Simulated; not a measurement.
# Sr, r2SCAN: a self-consistent calculation at fixed positions

Program: an electronic-structure code (development build), plane waves with its own PAW datasets. The cell is a known structure type with other elements put in, at an estimated volume. It was generated, and needn't be a real material.

## Input

Lengths are in Å, energies in eV and positions fractional. Keys for the starting density, mixing and convergence are left out.

```yaml
crystal:
  lattice:
    - [-2.258054, 2.258054, 2.258054]
    - [2.258054, -2.258054, 2.258054]
    - [2.258054, 2.258054, -2.258054]
  atoms:
    - { symbol: Sr, position: [0.0, 0.0, 0.0] }
kpoints:
  mp_grid: { grid: [6, 6, 6], shift: [0.5, 0.5, 0.5] }
magnetization:
  spin_polarized: false
scf:
  occupations: { method: gaussian, width: 0.0189 }
  lower_state_search: "off"
hamiltonian:
  pseudopotentials: { kind: paw }
  xc: r2scan
basis:
  ecutwfc: 500
```

## Result

- Free energy: -3555.0265 eV per cell, -3555.0265 eV per atom (its zero depends on the PAW datasets)
- Energy extrapolated to zero smearing: -3555.0262 eV per cell
- Valence electrons: 10
- k-points at the start of the run: 14
- Spin: not polarised

Electrons near each atom are the smooth valence density's integral over a sphere (radii in Å: Sr 1.40). The spheres may overlap, only waves up to 11 Å⁻¹ are summed, and the values aren't ionic charges.

| Atom | Electrons |
|---|---|
| Sr 1 | 8.00 |

Long-wave Fourier components of the smooth valence density, as its integral over the cell times exp(-iG·r), in electrons:

| h k l | d, Å | Re | Im |
|---|---|---|---|
| 0 0 1 | 3.193 | 4.89 | 0.00 |
| 0 1 0 | 3.193 | 4.89 | 0.00 |
| 0 1 -1 | 3.193 | 4.89 | 0.00 |
| 1 0 0 | 3.193 | 4.89 | 0.00 |
| 1 0 -1 | 3.193 | 4.89 | 0.00 |
| 1 -1 0 | 3.193 | 4.89 | 0.00 |
| 1 1 -1 | 2.258 | 3.11 | 0.00 |
| 1 -1 1 | 2.258 | 3.11 | 0.00 |
| 1 -1 -1 | 2.258 | 3.11 | 0.00 |
| 0 1 1 | 1.844 | 1.87 | 0.00 |
| 0 1 -2 | 1.844 | 1.87 | 0.00 |
| 0 2 -1 | 1.844 | 1.87 | 0.00 |
| 1 0 1 | 1.844 | 1.87 | 0.00 |
| 1 0 -2 | 1.844 | 1.87 | 0.00 |

This state isn't known to be the ground state.
